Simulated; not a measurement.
# SmPt7, r2SCAN: a self-consistent calculation at fixed positions

Program: an electronic-structure code (development build), plane waves with its own PAW datasets. The system is an isolated atom, molecule or cluster in a periodic box.

## Input

Lengths are in Å, energies in eV and positions fractional. Keys for the starting density, mixing and convergence are left out.

```yaml
crystal:
  lattice:
    - [14.896604, 0.0, 0.0]
    - [0.0, 16.226815, 0.0]
    - [0.0, 0.0, 16.183401]
  atoms:
    - { symbol: Sm, position: [0.494130833, 0.506255838, 0.491578635], spin: 5 }
    - { symbol: Pt, position: [0.559728968, 0.467647703, 0.651890951] }
    - { symbol: Pt, position: [0.62182062, 0.509866116, 0.348109049] }
    - { symbol: Pt, position: [0.37817938, 0.494143571, 0.614929163] }
    - { symbol: Pt, position: [0.57478138, 0.354712179, 0.422862668] }
    - { symbol: Pt, position: [0.448853502, 0.347177705, 0.561360709] }
    - { symbol: Pt, position: [0.38827229, 0.378562436, 0.399918292] }
    - { symbol: Pt, position: [0.548614526, 0.652822295, 0.407133875] }
kpoints:
  mp_grid: { grid: [1, 1, 1], shift: [0.0, 0.0, 0.0] }
magnetization:
  spin_polarized: true
scf:
  occupations: { method: fermi_dirac, width: 0.0477 }
hamiltonian:
  pseudopotentials: { kind: paw }
  xc: r2scan
basis:
  ecutwfc: 500
```

## Result

- Free energy: -95998.0953 eV per cell, -11999.7619 eV per atom (its zero depends on the PAW datasets)
- Energy extrapolated to zero smearing: -95998.0870 eV per cell
- Valence electrons: 142
- k-points at the start of the run: 1
- Spin: collinear
- Total spin moment of the cell: about 0.0 μB

Electrons near each atom are the smooth valence density's integral over a sphere (radii in Å: Sm 1.40, Pt 1.40). The spheres may overlap, only waves up to 11 Å⁻¹ are summed, and the values aren't ionic charges. The spin moments are the program's own, from other spheres that don't overlap.

| Atom | Electrons | Spin moment, μB |
|---|---|---|
| Sm 1 | 13.76 | 5.20 |
| Pt 2 | 16.69 | -0.58 |
| Pt 3 | 16.60 | -0.89 |
| Pt 4 | 16.79 | -0.32 |
| Pt 5 | 16.65 | -0.70 |
| Pt 6 | 16.66 | -0.64 |
| Pt 7 | 16.67 | -0.62 |
| Pt 8 | 16.68 | -0.80 |

Long-wave Fourier components of the smooth valence density, as its integral over the cell times exp(-iG·r), in electrons:

| h k l | d, Å | Re | Im |
|---|---|---|---|
| 0 1 0 | 16.227 | -112 | -28.7 |
| 0 0 1 | 16.183 | -110 | -10.9 |
| 1 0 0 | 14.897 | -120 | 2.28 |
| 0 1 1 | 11.459 | 88.9 | 28.2 |
| 0 1 -1 | 11.459 | 81.0 | 20.7 |
| 1 1 0 | 10.974 | 83.4 | 21.3 |
| 1 -1 0 | 10.974 | 104 | -25.9 |
| 1 0 1 | 10.960 | 109 | 9.21 |
| 1 0 -1 | 10.960 | 79.6 | -5.81 |
| 1 1 1 | 9.082 | -81.1 | -19.7 |
| 1 1 -1 | 9.082 | -45.9 | -23.8 |
| 1 -1 1 | 9.082 | -87.9 | 13.5 |
| 1 -1 -1 | 9.082 | -72.5 | 23.6 |
| 0 2 0 | 8.113 | 48.0 | 37.5 |

This state isn't known to be the ground state.
